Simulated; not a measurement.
# As4H2Cr2, PBEsol with spin-orbit coupling: a self-consistent calculation at fixed positions

Program: an electronic-structure code (development build), plane waves with its own PAW datasets. The cell is a known structure type with other elements put in, at an estimated volume. It was generated, and needn't be a real material.

## Input

Lengths are in Å, energies in eV and positions fractional. Keys for the starting density, mixing and convergence are left out.

```yaml
crystal:
  lattice:
    - [6.158095, 0.0, 0.0]
    - [0.0, 5.474423, 0.0]
    - [0.0, 0.0, 3.744394]
  atoms:
    - { symbol: As, position: [0.616, 0.991, 0.0] }
    - { symbol: As, position: [0.116, 0.009, 0.5] }
    - { symbol: H, position: [0.492, 0.178, 0.0] }
    - { symbol: H, position: [0.992, 0.822, 0.5] }
    - { symbol: Cr, position: [0.0, 0.25, 0.0], spin: 3, spin_axis: [0.0, 0.0, 1.0] }
    - { symbol: Cr, position: [0.5, 0.75, 0.5], spin: 3, spin_axis: [0.0, 0.0, 1.0] }
    - { symbol: As, position: [0.306, 0.486, 0.0] }
    - { symbol: As, position: [0.806, 0.514, 0.5] }
kpoints:
  mp_grid: { grid: [3, 4, 5], shift: [0.0, 0.5, 0.5] }
magnetization:
  noncollinear: true
  spin_orbit: true
scf:
  occupations: { method: methfessel_paxton, width: 0.0393 }
hamiltonian:
  pseudopotentials: { kind: paw_fr }
  xc: pbesol
basis:
  ecutwfc: 420
```

## Result

- Free energy: -25978.3766 eV per cell, -3247.2971 eV per atom (its zero depends on the PAW datasets)
- Energy extrapolated to zero smearing: -25978.3764 eV per cell
- Valence electrons: 90
- k-points at the start of the run: 24
- Spin: spinor wavefunctions
- Total spin moment of the cell: about (0.0, 0.0, 3.7) μB

Electrons near each atom are the smooth valence density's integral over a sphere (radii in Å: As 1.40, H 0.66, Cr 1.40). The spheres may overlap, only waves up to 11 Å⁻¹ are summed, and the values aren't ionic charges. The spin moments are the program's own, under a smooth weight round each atom that overlaps its neighbours', so an atom can show some of a neighbour's spin and they needn't add up to the total.

| Atom | Electrons | Spin moment (x, y, z), μB |
|---|---|---|
| As 1 | 14.57 | 0.00, 0.00, -0.05 |
| As 2 | 14.57 | 0.00, 0.00, -0.05 |
| H 3 | 0.92 | 0.00, 0.00, -0.05 |
| H 4 | 0.92 | 0.00, 0.00, -0.05 |
| Cr 5 | 13.53 | 0.00, 0.00, 1.96 |
| Cr 6 | 13.53 | 0.00, 0.00, 1.96 |
| As 7 | 14.01 | 0.00, 0.00, -0.13 |
| As 8 | 14.01 | 0.00, 0.00, -0.13 |

Long-wave Fourier components of the smooth valence density, as its integral over the cell times exp(-iG·r), in electrons:

| h k l | d, Å | Re | Im |
|---|---|---|---|
| 0 1 0 | 5.474 | 0.89 | 0.00 |
| 1 1 0 | 4.091 | -2.97 | -21.0 |
| 1 -1 0 | 4.091 | 2.97 | 21.0 |
| 1 0 1 | 3.199 | -4.61 | -5.72 |
| 1 0 -1 | 3.199 | -4.61 | -5.72 |
| 0 1 1 | 3.091 | 0.00 | -20.9 |
| 0 1 -1 | 3.091 | 0.00 | -20.9 |
| 2 0 0 | 3.079 | 7.10 | -7.15 |
| 1 1 1 | 2.762 | -8.23 | 30.2 |
| 1 1 -1 | 2.762 | -8.23 | 30.2 |
| 1 -1 1 | 2.762 | -8.23 | 30.2 |
| 1 -1 -1 | 2.762 | -8.23 | 30.2 |
| 0 2 0 | 2.737 | 19.1 | 0.00 |
| 2 1 0 | 2.684 | 16.7 | -30.3 |

This state isn't known to be the ground state.
